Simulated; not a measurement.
# Se2HoRb, a composed functional: a self-consistent calculation at fixed positions

Program: an electronic-structure code (development build), plane waves with its own PAW datasets. The cell is a known structure type with other elements put in, at an estimated volume. It was generated, and needn't be a real material.

## Input

Lengths are in Å, energies in eV and positions fractional. Keys for the starting density, mixing and convergence are left out.

```yaml
crystal:
  lattice:
    - [4.28918057, 0.0, 0.0]
    - [-2.14458978, 3.7145396, 0.0]
    - [-2.14458978, 1.23817953, 7.77046818]
  atoms:
    - { symbol: Se, position: [0.23421, 0.76579, 0.70263] }
    - { symbol: Se, position: [0.76579, 0.23421, 0.29737] }
    - { symbol: Ho, position: [0.5, 0.5, 0.5] }
    - { symbol: Rb, position: [0.0, 0.0, 0.0] }
kpoints:
  mp_grid: { grid: [5, 5, 3], shift: [0.0, 0.0, 0.0] }
magnetization:
  spin_polarized: false
scf:
  occupations: { method: fermi_dirac }
  lower_state_search: "off"
hamiltonian:
  pseudopotentials: { kind: paw }
  xc:
    exchange: { pbe: { weight: 1.0, kappa: 0.91, mu: 0.2386 } }
    correlation: pbesol
basis:
  ecutwfc: 420
```

## Result

- Free energy: -25623.9243 eV per cell, -6405.9811 eV per atom (its zero depends on the PAW datasets)
- Energy extrapolated to zero smearing: -25623.5753 eV per cell
- Valence electrons: 62
- k-points at the start of the run: 24
- Spin: not polarised

Electrons near each atom are the smooth valence density's integral over a sphere (radii in Å: Se 1.40, Ho 1.40, Rb 1.40). The spheres may overlap, only waves up to 11 Å⁻¹ are summed, and the values aren't ionic charges.

| Atom | Electrons |
|---|---|
| Se 1 | 15.06 |
| Se 2 | 15.06 |
| Ho 3 | 18.80 |
| Rb 4 | 7.45 |

Long-wave Fourier components of the smooth valence density, as its integral over the cell times exp(-iG·r), in electrons:

| h k l | d, Å | Re | Im |
|---|---|---|---|
| 0 0 1 | 7.771 | -20.4 | 0.00 |
| 0 0 2 | 3.885 | 0.14 | 0.00 |
| 0 1 0 | 3.668 | -7.55 | 0.00 |
| 1 0 0 | 3.668 | -7.55 | 0.00 |
| 1 -1 -1 | 3.668 | -7.55 | 0.00 |
| 0 1 1 | 3.539 | -3.70 | 0.00 |
| 1 0 -1 | 3.539 | -3.70 | 0.00 |
| 1 -1 0 | 3.539 | -3.70 | 0.00 |
| 0 1 -1 | 3.132 | 39.1 | 0.00 |
| 1 -1 -2 | 3.132 | 39.1 | 0.00 |
| 1 0 1 | 3.132 | 39.1 | 0.00 |
| 0 1 2 | 2.905 | 0.93 | 0.00 |
| 1 0 -2 | 2.905 | 0.93 | 0.00 |
| 1 -1 1 | 2.905 | 0.93 | 0.00 |

This state isn't known to be the ground state.
